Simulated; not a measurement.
# GaMn3Cl, PBEsol: a self-consistent calculation at fixed positions

Program: an electronic-structure code (development build), plane waves with its own PAW datasets. The cell is a known structure type with other elements put in, at an estimated volume. It was generated, and needn't be a real material.

## Input

Lengths are in Å, energies in eV and positions fractional. Keys for the starting density, mixing and convergence are left out.

```yaml
crystal:
  lattice:
    - [4.216608, 0.0, 0.0]
    - [0.0, 4.216608, 0.0]
    - [0.0, 0.0, 4.216608]
  atoms:
    - { symbol: Ga, position: [0.0, 0.0, 0.0] }
    - { symbol: Mn, position: [0.0, 0.5, 0.5] }
    - { symbol: Mn, position: [0.5, 0.0, 0.5] }
    - { symbol: Mn, position: [0.5, 0.5, 0.0] }
    - { symbol: Cl, position: [0.5, 0.5, 0.5] }
kpoints:
  mp_grid: { grid: [4, 4, 4], shift: [0.0, 0.0, 0.0] }
magnetization:
  spin_polarized: false
scf:
  occupations: { method: gaussian, width: 0.0345 }
  lower_state_search: "off"
hamiltonian:
  pseudopotentials: { kind: paw }
  xc: pbesol
basis:
  ecutwfc: 420
```

## Result

- Free energy: -16406.0290 eV per cell, -3281.2058 eV per atom (its zero depends on the PAW datasets)
- Energy extrapolated to zero smearing: -16406.0268 eV per cell
- Valence electrons: 65
- k-points at the start of the run: 10
- Spin: not polarised

Electrons near each atom are the smooth valence density's integral over a sphere (radii in Å: Ga 1.40, Mn 1.40, Cl 1.28). The spheres may overlap, only waves up to 11 Å⁻¹ are summed, and the values aren't ionic charges.

| Atom | Electrons |
|---|---|
| Ga 1 | 11.80 |
| Mn 2 | 14.79 |
| Mn 3 | 14.79 |
| Mn 4 | 14.79 |
| Cl 5 | 7.26 |

Long-wave Fourier components of the smooth valence density, as its integral over the cell times exp(-iG·r), in electrons:

| h k l | d, Å | Re | Im |
|---|---|---|---|
| 0 0 1 | 4.217 | -6.45 | 0.00 |
| 0 1 0 | 4.217 | -6.45 | 0.00 |
| 1 0 0 | 4.217 | -6.45 | 0.00 |
| 0 1 1 | 2.982 | 1.93 | 0.00 |
| 0 1 -1 | 2.982 | 1.93 | 0.00 |
| 1 0 1 | 2.982 | 1.93 | 0.00 |
| 1 0 -1 | 2.982 | 1.93 | 0.00 |
| 1 1 0 | 2.982 | 1.93 | 0.00 |
| 1 -1 0 | 2.982 | 1.93 | 0.00 |
| 1 1 1 | 2.434 | 32.5 | 0.00 |
| 1 1 -1 | 2.434 | 32.5 | 0.00 |
| 1 -1 1 | 2.434 | 32.5 | 0.00 |
| 1 -1 -1 | 2.434 | 32.5 | 0.00 |
| 0 0 2 | 2.108 | 32.6 | 0.00 |

This state isn't known to be the ground state.
